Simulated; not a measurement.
# Y6H6C7, a composed functional: a self-consistent calculation at fixed positions

Program: an electronic-structure code (development build), plane waves with its own PAW datasets. The system is an isolated atom, molecule or cluster in a periodic box.

## Input

Lengths are in Å, energies in eV and positions fractional. Keys for the starting density, mixing and convergence are left out.

```yaml
crystal:
  lattice:
    - [15.105499, 0.0, 0.0]
    - [0.0, 15.105499, 0.0]
    - [0.0, 0.0, 15.105499]
  atoms:
    - { symbol: "Y", position: [0.5000121, 0.360271716, 0.410073252] }
    - { symbol: H, position: [0.5000121, 0.360271716, 0.656031841] }
    - { symbol: H, position: [0.378985612, 0.430146337, 0.343968159] }
    - { symbol: "Y", position: [0.379009812, 0.569853663, 0.410073252] }
    - { symbol: H, position: [0.379009812, 0.569853663, 0.656031841] }
    - { symbol: "Y", position: [0.378985612, 0.430146337, 0.589926748] }
    - { symbol: C, position: [0.378997712, 0.290418052, 0.5] }
    - { symbol: C, position: [0.257995424, 0.5, 0.5] }
    - { symbol: H, position: [0.620990188, 0.430146337, 0.343968159] }
    - { symbol: "Y", position: [0.621014388, 0.569853663, 0.410073252] }
    - { symbol: H, position: [0.621014388, 0.569853663, 0.656031841] }
    - { symbol: "Y", position: [0.620990188, 0.430146337, 0.589926748] }
    - { symbol: C, position: [0.621002288, 0.290418052, 0.5] }
    - { symbol: H, position: [0.4999879, 0.639728284, 0.343968159] }
    - { symbol: "Y", position: [0.4999879, 0.639728284, 0.589926748] }
    - { symbol: C, position: [0.5, 0.5, 0.5] }
    - { symbol: C, position: [0.378997712, 0.709581948, 0.5] }
    - { symbol: C, position: [0.742004576, 0.5, 0.5] }
    - { symbol: C, position: [0.621002288, 0.709581948, 0.5] }
kpoints:
  mp_grid: { grid: [1, 1, 1], shift: [0.0, 0.0, 0.0] }
magnetization:
  spin_polarized: false
scf:
  occupations: { method: fermi_dirac, width: 0.0559 }
  lower_state_search: "off"
hamiltonian:
  pseudopotentials: { kind: paw }
  xc: { exchange: { pbe: 0.79, b88: 0.21 }, correlation: lda }
basis:
  ecutwfc: 420
```

## Result

- Free energy: -25238.5268 eV per cell, -1328.3435 eV per atom (its zero depends on the PAW datasets)
- Energy extrapolated to zero smearing: -25238.3182 eV per cell
- Valence electrons: 100
- k-points at the start of the run: 1
- Spin: not polarised

Electrons near each atom are the smooth valence density's integral over a sphere (radii in Å: Y 1.40, H 0.66, C 1.06). The spheres may overlap, only waves up to 11 Å⁻¹ are summed, and the values aren't ionic charges.

| Atom | Electrons |
|---|---|
| Y 1 | 8.85 |
| H 2 | 0.63 |
| H 3 | 0.63 |
| Y 4 | 8.85 |
| H 5 | 0.63 |
| Y 6 | 8.85 |
| C 7 | 3.19 |
| C 8 | 3.19 |
| H 9 | 0.63 |
| Y 10 | 8.85 |
| H 11 | 0.63 |
| Y 12 | 8.85 |
| C 13 | 3.19 |
| H 14 | 0.63 |
| Y 15 | 8.85 |
| C 16 | 3.72 |
| C 17 | 3.19 |
| C 18 | 3.19 |
| C 19 | 3.19 |

Long-wave Fourier components of the smooth valence density, as its integral over the cell times exp(-iG·r), in electrons:

| h k l | d, Å | Re | Im |
|---|---|---|---|
| 0 0 1 | 15.105 | -84.8 | 0.00 |
| 0 1 0 | 15.105 | -72.1 | 0.00 |
| 1 0 0 | 15.105 | -72.1 | 0.00 |
| 0 1 1 | 10.681 | 60.8 | 0.00 |
| 0 1 -1 | 10.681 | 59.5 | 0.00 |
| 1 0 1 | 10.681 | 60.1 | 0.00 |
| 1 0 -1 | 10.681 | 60.1 | 0.00 |
| 1 1 0 | 10.681 | 50.3 | 0.00 |
| 1 -1 0 | 10.681 | 50.3 | 0.00 |
| 1 1 1 | 8.721 | -40.1 | 0.00 |
| 1 1 -1 | 8.721 | -42.3 | 0.00 |
| 1 -1 1 | 8.721 | -42.3 | 0.00 |
| 1 -1 -1 | 8.721 | -40.1 | 0.00 |
| 0 0 2 | 7.553 | 49.0 | 0.00 |

This state isn't known to be the ground state.
